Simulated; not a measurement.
# MgN2Cd2, a composed functional: a self-consistent calculation at fixed positions

Program: an electronic-structure code (development build), plane waves with its own PAW datasets. The cell is a known structure type with other elements put in, at an estimated volume. It was generated, and needn't be a real material.

## Input

Lengths are in Å, energies in eV and positions fractional. Keys for the starting density, mixing and convergence are left out.

```yaml
crystal:
  lattice:
    - [1.749757, 3.030661, 0.0]
    - [-1.749757, 3.030661, 0.0]
    - [0.0, 0.0, 6.024946]
  atoms:
    - { symbol: Mg, position: [0.0, 0.0, 0.0] }
    - { symbol: "N", position: [0.33333, 0.33334, 0.2759] }
    - { symbol: "N", position: [0.66667, 0.66666, 0.7241] }
    - { symbol: Cd, position: [0.33333, 0.33334, 0.622] }
    - { symbol: Cd, position: [0.66667, 0.66666, 0.378] }
kpoints:
  mp_grid: { grid: [6, 6, 3], shift: [0.0, 0.0, 0.0] }
magnetization:
  spin_polarized: false
scf:
  occupations: { method: fermi_dirac, width: 0.0175 }
  lower_state_search: "off"
hamiltonian:
  pseudopotentials: { kind: paw }
  xc: { exchange: r2scan, correlation: pbe }
basis:
  ecutwfc: 500
```

## Result

- Free energy: -19228.1463 eV per cell, -3845.6293 eV per atom (its zero depends on the PAW datasets)
- Energy extrapolated to zero smearing: -19228.1460 eV per cell
- Valence electrons: 60
- k-points at the start of the run: 17
- Spin: not polarised

Electrons near each atom are the smooth valence density's integral over a sphere (radii in Å: Mg 1.40, N 1.02, Cd 1.40). The spheres may overlap, only waves up to 11 Å⁻¹ are summed, and the values aren't ionic charges.

| Atom | Electrons |
|---|---|
| Mg 1 | 8.69 |
| N 2 | 4.98 |
| N 3 | 4.98 |
| Cd 4 | 19.59 |
| Cd 5 | 19.59 |

Long-wave Fourier components of the smooth valence density, as its integral over the cell times exp(-iG·r), in electrons:

| h k l | d, Å | Re | Im |
|---|---|---|---|
| 0 0 1 | 6.025 | -18.4 | 0.00 |
| 1 1 0 | 3.031 | -10.1 | 0.00 |
| 0 1 0 | 3.031 | -10.1 | 0.00 |
| 1 0 0 | 3.031 | -10.1 | 0.00 |
| 0 0 2 | 3.013 | 1.32 | 0.00 |
| 1 1 1 | 2.707 | 6.69 | 0.00 |
| 1 1 -1 | 2.707 | 25.8 | 0.00 |
| 0 1 1 | 2.707 | 25.8 | 0.00 |
| 0 1 -1 | 2.707 | 6.69 | 0.00 |
| 1 0 1 | 2.707 | 25.8 | 0.00 |
| 1 0 -1 | 2.707 | 6.69 | 0.00 |
| 1 1 2 | 2.136 | 23.9 | 0.00 |
| 1 1 -2 | 2.136 | -8.40 | 0.00 |
| 0 1 2 | 2.136 | -8.40 | 0.00 |

This state isn't known to be the ground state.
